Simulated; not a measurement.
# K4H4, a composed functional: a self-consistent calculation at fixed positions

Program: an electronic-structure code (development build), plane waves with its own PAW datasets. The cell is strained, with displaced atoms. It was generated, and needn't be a real material.

## Input

Lengths are in Å, energies in eV and positions fractional. Keys for the starting density, mixing and convergence are left out.

```yaml
crystal:
  lattice:
    - [-5.571779, -0.216266, -0.155626]
    - [0.155626, 0.021268, 5.674362]
    - [3.079969, 5.938773, 2.936262]
  atoms:
    - { symbol: K, position: [0.998704, 0.981911, 0.011597] }
    - { symbol: K, position: [0.525994, 0.492835, 0.041658] }
    - { symbol: K, position: [0.729199, 0.729276, 0.508225] }
    - { symbol: K, position: [0.236697, 0.242952, 0.483302] }
    - { symbol: H, position: [0.774962, 0.236908, 0.508347] }
    - { symbol: H, position: [0.266796, 0.754415, 0.499719] }
    - { symbol: H, position: [0.008991, 0.447928, 0.00257] }
    - { symbol: H, position: [0.521318, 0.026646, 0.992761] }
kpoints:
  mp_grid: { grid: [4, 4, 3], shift: [0.0, 0.5, 0.0] }
magnetization:
  spin_polarized: false
scf:
  occupations: { method: fermi_dirac }
  lower_state_search: "off"
hamiltonian:
  pseudopotentials: { kind: paw }
  xc: { exchange: r2scan, correlation: pbe }
basis:
  ecutwfc: 500
```

## Result

- Free energy: -6236.6163 eV per cell, -779.5770 eV per atom (its zero depends on the PAW datasets)
- Energy extrapolated to zero smearing: -6236.6163 eV per cell
- Valence electrons: 40
- k-points at the start of the run: 24
- Spin: not polarised

Electrons near each atom are the smooth valence density's integral over a sphere (radii in Å: K 1.40, H 0.66). The spheres may overlap, only waves up to 11 Å⁻¹ are summed, and the values aren't ionic charges.

| Atom | Electrons |
|---|---|
| K 1 | 7.84 |
| K 2 | 7.83 |
| K 3 | 7.83 |
| K 4 | 7.83 |
| H 5 | 0.62 |
| H 6 | 0.61 |
| H 7 | 0.61 |
| H 8 | 0.61 |

Long-wave Fourier components of the smooth valence density, as its integral over the cell times exp(-iG·r), in electrons:

| h k l | d, Å | Re | Im |
|---|---|---|---|
| 0 0 1 | 5.807 | -0.22 | -2.72 |
| 1 0 -1 | 5.165 | 1.45 | 0.15 |
| 0 1 1 | 5.102 | -0.34 | 1.23 |
| 0 1 0 | 5.085 | -0.46 | -0.14 |
| 1 0 0 | 4.869 | -0.15 | 1.20 |
| 1 -1 -1 | 4.080 | 0.06 | 0.33 |
| 1 1 0 | 3.862 | 0.23 | -2.50 |
| 1 -1 -2 | 3.435 | 18.3 | 2.18 |
| 1 0 -2 | 3.295 | -1.70 | -1.00 |
| 1 1 -1 | 3.292 | 17.8 | 3.83 |
| 1 -1 0 | 3.250 | 17.9 | -0.89 |
| 0 1 2 | 3.203 | 1.82 | 2.17 |
| 0 1 -1 | 3.191 | 1.33 | -1.00 |
| 1 1 1 | 3.145 | 17.0 | 0.83 |

This state isn't known to be the ground state.
